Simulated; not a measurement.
# Ba2SiWO6, PBE: a self-consistent calculation at fixed positions

Program: an electronic-structure code (development build), plane waves with its own PAW datasets. The cell is a known structure type with other elements put in, then strained and with its atoms displaced. It was generated, and needn't be a real material.

## Input

Lengths are in Å, energies in eV and positions fractional. Keys for the starting density, mixing and convergence are left out.

```yaml
crystal:
  lattice:
    - [-0.137268, 4.173558, 4.200751]
    - [3.977407, -0.075783, 4.139266]
    - [3.912801, 4.047466, -0.011177]
  atoms:
    - { symbol: Ba, position: [0.242916, 0.228247, 0.248595] }
    - { symbol: Ba, position: [0.754835, 0.753032, 0.677356] }
    - { symbol: Si, position: [0.999408, 0.95683, 0.041033] }
    - { symbol: W, position: [0.453944, 0.519375, 0.500728] }
    - { symbol: O, position: [0.712564, 0.328333, 0.240318] }
    - { symbol: O, position: [0.293876, 0.666448, 0.234023] }
    - { symbol: O, position: [0.239209, 0.758278, 0.720534] }
    - { symbol: O, position: [0.760075, 0.301322, 0.713082] }
    - { symbol: O, position: [0.222118, 0.211762, 0.765222] }
    - { symbol: O, position: [0.789846, 0.684551, 0.254398] }
kpoints:
  mp_grid: { grid: [4, 4, 4], shift: [0.5, 0.5, 0.0] }
magnetization:
  spin_polarized: false
scf:
  occupations: { method: fermi_dirac }
  lower_state_search: "off"
hamiltonian:
  pseudopotentials: { kind: paw }
  xc: pbe
basis:
  ecutwfc: 420
```

## Result

- Free energy: -26328.4201 eV per cell, -2632.8420 eV per atom (its zero depends on the PAW datasets)
- Energy extrapolated to zero smearing: -26328.3805 eV per cell
- Valence electrons: 74
- k-points at the start of the run: 32
- Spin: not polarised

Electrons near each atom are the smooth valence density's integral over a sphere (radii in Å: Ba 1.40, Si 1.40, W 1.40, O 0.95). The spheres may overlap, only waves up to 11 Å⁻¹ are summed, and the values aren't ionic charges.

| Atom | Electrons |
|---|---|
| Ba 1 | 7.42 |
| Ba 2 | 7.47 |
| Si 3 | 3.38 |
| W 4 | 13.39 |
| O 5 | 5.74 |
| O 6 | 5.81 |
| O 7 | 5.77 |
| O 8 | 5.60 |
| O 9 | 5.62 |
| O 10 | 5.67 |

Long-wave Fourier components of the smooth valence density, as its integral over the cell times exp(-iG·r), in electrons:

| h k l | d, Å | Re | Im |
|---|---|---|---|
| 1 0 0 | 4.873 | -6.93 | -2.72 |
| 0 1 0 | 4.777 | -14.7 | 1.59 |
| 0 0 1 | 4.676 | -11.8 | -1.33 |
| 1 1 1 | 4.657 | -5.04 | -0.75 |
| 1 1 0 | 4.175 | 10.5 | -3.52 |
| 1 0 1 | 4.144 | 10.4 | 1.44 |
| 0 1 1 | 4.010 | 10.5 | 2.48 |
| 2 1 1 | 2.958 | 5.19 | 5.53 |
| 1 -1 0 | 2.955 | 6.85 | -2.22 |
| 0 1 -1 | 2.925 | 5.85 | -7.64 |
| 1 0 -1 | 2.917 | 4.62 | -2.40 |
| 1 2 1 | 2.867 | 5.06 | 1.54 |
| 1 1 2 | 2.813 | 4.26 | 1.85 |
| 2 0 1 | 2.541 | 0.72 | -4.31 |

This state isn't known to be the ground state.
